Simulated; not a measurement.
# Pt3Zn, LDA: a self-consistent calculation at fixed positions

Program: an electronic-structure code (development build), plane waves with its own PAW datasets. The cell is strained, with displaced atoms. It was generated, and needn't be a real material.

## Input

Lengths are in Å, energies in eV and positions fractional. Keys for the starting density, mixing and convergence are left out.

```yaml
crystal:
  lattice:
    - [4.018551, 0.020789, 0.007946]
    - [0.020789, 4.035706, -0.031283]
    - [0.007946, -0.031283, 4.031573]
  atoms:
    - { symbol: Pt, position: [0.992752, 0.467279, 0.513888] }
    - { symbol: Pt, position: [0.521283, 0.997676, 0.505365] }
    - { symbol: Pt, position: [0.497661, 0.48867, 0.975921] }
    - { symbol: Zn, position: [0.015164, 0.014853, 0.019147] }
kpoints:
  mp_grid: { grid: [5, 5, 5], shift: [0.0, 0.5, 0.5] }
magnetization:
  spin_polarized: false
scf:
  occupations: { method: cold, width: 0.0291 }
  lower_state_search: "off"
hamiltonian:
  pseudopotentials: { kind: paw }
  xc: lda
basis:
  ecutwfc: 420
```

## Result

- Free energy: -39981.5943 eV per cell, -9995.3986 eV per atom (its zero depends on the PAW datasets)
- Energy extrapolated to zero smearing: -39981.5947 eV per cell
- Valence electrons: 66
- k-points at the start of the run: 63
- Spin: not polarised

Electrons near each atom are the smooth valence density's integral over a sphere (radii in Å: Pt 1.40, Zn 1.40). The spheres may overlap, only waves up to 11 Å⁻¹ are summed, and the values aren't ionic charges.

| Atom | Electrons |
|---|---|
| Pt 1 | 16.91 |
| Pt 2 | 16.86 |
| Pt 3 | 16.88 |
| Zn 4 | 11.24 |

Long-wave Fourier components of the smooth valence density, as its integral over the cell times exp(-iG·r), in electrons:

| h k l | d, Å | Re | Im |
|---|---|---|---|
| 0 1 0 | 4.035 | -3.50 | -4.41 |
| 0 0 1 | 4.031 | -3.94 | 2.49 |
| 1 0 0 | 4.018 | -3.71 | 1.28 |
| 0 1 -1 | 2.874 | -2.58 | 3.55 |
| 1 1 0 | 2.862 | -1.94 | -2.00 |
| 1 0 1 | 2.852 | -2.32 | -4.76 |
| 1 0 -1 | 2.840 | -1.98 | -0.78 |
| 1 -1 0 | 2.833 | -1.86 | 2.56 |
| 0 1 1 | 2.830 | -2.10 | -2.59 |
| 1 1 -1 | 2.343 | 31.0 | 0.98 |
| 1 -1 1 | 2.333 | 30.9 | -3.55 |
| 1 1 1 | 2.325 | 30.5 | -0.20 |
| 1 -1 -1 | 2.303 | 30.6 | -2.28 |
| 0 2 0 | 2.018 | 25.1 | 2.48 |

This state isn't known to be the ground state.
